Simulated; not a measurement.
# Na2Al2Y, PBEsol: a self-consistent calculation at fixed positions

Program: an electronic-structure code (development build), plane waves with its own PAW datasets. The cell is a known structure type with other elements put in, at an estimated volume, with no exact symmetry. It was generated, and needn't be a real material.

## Input

Lengths are in Å, energies in eV and positions fractional. Keys for the starting density, mixing and convergence are left out.

```yaml
crystal:
  lattice:
    - [4.54267052, 0.05889971, 0.05745643]
    - [-2.2203258, 3.84629769, -0.07268013]
    - [0.09013599, -0.07961666, 6.92027537]
  atoms:
    - { symbol: Na, position: [0.332191, 0.679064, 0.257027] }
    - { symbol: Na, position: [0.649061, 0.334652, 0.73147] }
    - { symbol: Al, position: [0.34523, 0.661241, 0.647297] }
    - { symbol: Al, position: [0.66365, 0.325645, 0.352839] }
    - { symbol: "Y", position: [0.995322, 0.000813, 0.006059] }
kpoints:
  mp_grid: { grid: [5, 5, 3], shift: [0.5, 0.0, 0.5] }
magnetization:
  spin_polarized: false
scf:
  occupations: { method: fermi_dirac }
  lower_state_search: "off"
hamiltonian:
  pseudopotentials: { kind: paw }
  xc: pbesol
basis:
  ecutwfc: 420
```

## Result

- Free energy: -7791.9734 eV per cell, -1558.3947 eV per atom (its zero depends on the PAW datasets)
- Energy extrapolated to zero smearing: -7791.9005 eV per cell
- Valence electrons: 35
- k-points at the start of the run: 38
- Spin: not polarised

Electrons near each atom are the smooth valence density's integral over a sphere (radii in Å: Na 1.40, Al 1.40, Y 1.40). The spheres may overlap, only waves up to 11 Å⁻¹ are summed, and the values aren't ionic charges.

| Atom | Electrons |
|---|---|
| Na 1 | 8.63 |
| Na 2 | 8.64 |
| Al 3 | 1.84 |
| Al 4 | 1.86 |
| Y 5 | 8.75 |

Long-wave Fourier components of the smooth valence density, as its integral over the cell times exp(-iG·r), in electrons:

| h k l | d, Å | Re | Im |
|---|---|---|---|
| 0 0 1 | 6.917 | 5.15 | -0.40 |
| 1 0 0 | 3.963 | -2.45 | -0.22 |
| 0 1 0 | 3.874 | -1.26 | 0.20 |
| 1 -1 0 | 3.873 | -1.40 | -0.41 |
| 0 0 2 | 3.459 | -8.17 | -1.46 |
| 1 0 1 | 3.455 | -3.54 | -1.15 |
| 1 -1 1 | 3.429 | 17.7 | 1.79 |
| 1 0 -1 | 3.423 | 17.5 | 0.70 |
| 0 1 -1 | 3.414 | -4.32 | 1.19 |
| 0 1 1 | 3.347 | 17.8 | -0.37 |
| 1 -1 -1 | 3.331 | -4.41 | -0.44 |
| 1 -1 2 | 2.624 | 8.90 | 0.51 |
| 1 0 2 | 2.620 | 12.5 | 0.88 |
| 0 1 -2 | 2.610 | 11.7 | -0.55 |

This state isn't known to be the ground state.
